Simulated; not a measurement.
# Mn2Fe4O8, PBE: a self-consistent calculation at fixed positions

Program: an electronic-structure code (development build), plane waves with its own PAW datasets. The cell is strained, with displaced atoms. It was generated, and needn't be a real material.

## Input

Lengths are in Å, energies in eV and positions fractional. Keys for the starting density, mixing and convergence are left out.

```yaml
crystal:
  lattice:
    - [-0.086338, 4.155858, 4.332567]
    - [4.290402, -0.053027, 4.299256]
    - [4.263295, 4.095441, -0.025921]
  atoms:
    - { symbol: Mn, position: [0.010033, 0.006949, 0.004451] }
    - { symbol: Mn, position: [0.24448, 0.23866, 0.270733] }
    - { symbol: Fe, position: [0.623725, 0.640218, 0.613296] }
    - { symbol: Fe, position: [0.139954, 0.628955, 0.616063] }
    - { symbol: Fe, position: [0.60179, 0.627153, 0.140548] }
    - { symbol: Fe, position: [0.631276, 0.131322, 0.612642] }
    - { symbol: O, position: [0.379741, 0.374609, 0.368919] }
    - { symbol: O, position: [0.36562, 0.878756, 0.880415] }
    - { symbol: O, position: [0.370478, 0.36729, 0.881471] }
    - { symbol: O, position: [0.862601, 0.388389, 0.877694] }
    - { symbol: O, position: [0.881424, 0.352869, 0.373984] }
    - { symbol: O, position: [0.865716, 0.869627, 0.886311] }
    - { symbol: O, position: [0.36758, 0.886171, 0.375745] }
    - { symbol: O, position: [0.904744, 0.873828, 0.360503] }
kpoints:
  mp_grid: { grid: [4, 4, 4], shift: [0.5, 0.5, 0.0] }
magnetization:
  spin_polarized: true
scf:
  occupations: { method: fermi_dirac, width: 0.0394 }
hamiltonian:
  pseudopotentials: { kind: paw }
  xc: pbe
basis:
  ecutwfc: 420
```

## Result

- Free energy: -30256.8255 eV per cell, -2161.2018 eV per atom (its zero depends on the PAW datasets)
- Energy extrapolated to zero smearing: -30256.8086 eV per cell
- Valence electrons: 142
- k-points at the start of the run: 32
- Spin: collinear
- Total spin moment of the cell: about 10.0 μB

Electrons near each atom are the smooth valence density's integral over a sphere (radii in Å: Mn 1.40, Fe 1.40, O 0.95). The spheres may overlap, only waves up to 11 Å⁻¹ are summed, and the values aren't ionic charges. The spin moments are the program's own, from other spheres that don't overlap.

| Atom | Electrons | Spin moment, μB |
|---|---|---|
| Mn 1 | 15.65 | -2.56 |
| Mn 2 | 15.79 | -2.53 |
| Fe 3 | 15.30 | 3.41 |
| Fe 4 | 15.43 | 3.47 |
| Fe 5 | 15.46 | 3.46 |
| Fe 6 | 15.42 | 3.47 |
| O 7 | 5.73 | 0.17 |
| O 8 | 5.70 | 0.16 |
| O 9 | 5.63 | 0.20 |
| O 10 | 5.65 | 0.18 |
| O 11 | 5.69 | 0.17 |
| O 12 | 5.63 | 0.19 |
| O 13 | 5.76 | 0.15 |
| O 14 | 5.73 | 0.15 |

Long-wave Fourier components of the smooth valence density, as the integral over the cell of the density times exp(-iG·r), in electrons:

| h k l | d, Å | Re | Im |
|---|---|---|---|
| 1 0 0 | 4.994 | -7.57 | 3.06 |
| 0 1 0 | 4.944 | -4.26 | 6.48 |
| 0 0 1 | 4.898 | -10.0 | 2.42 |
| 1 1 1 | 4.861 | -7.54 | -9.08 |
| 1 1 0 | 4.329 | 3.95 | -2.63 |
| 0 1 1 | 4.319 | 0.23 | -0.25 |
| 1 0 1 | 4.151 | 0.31 | 0.08 |
| 1 0 -1 | 3.078 | 21.2 | -0.11 |
| 1 2 1 | 3.037 | 20.4 | 1.25 |
| 1 -1 0 | 3.034 | 20.5 | 1.35 |
| 2 1 1 | 2.998 | 20.0 | 0.05 |
| 0 1 -1 | 2.994 | 20.2 | 0.97 |
| 1 1 2 | 2.954 | 20.0 | -2.35 |
| 1 -1 -1 | 2.625 | 23.2 | 24.2 |

This state isn't known to be the ground state.
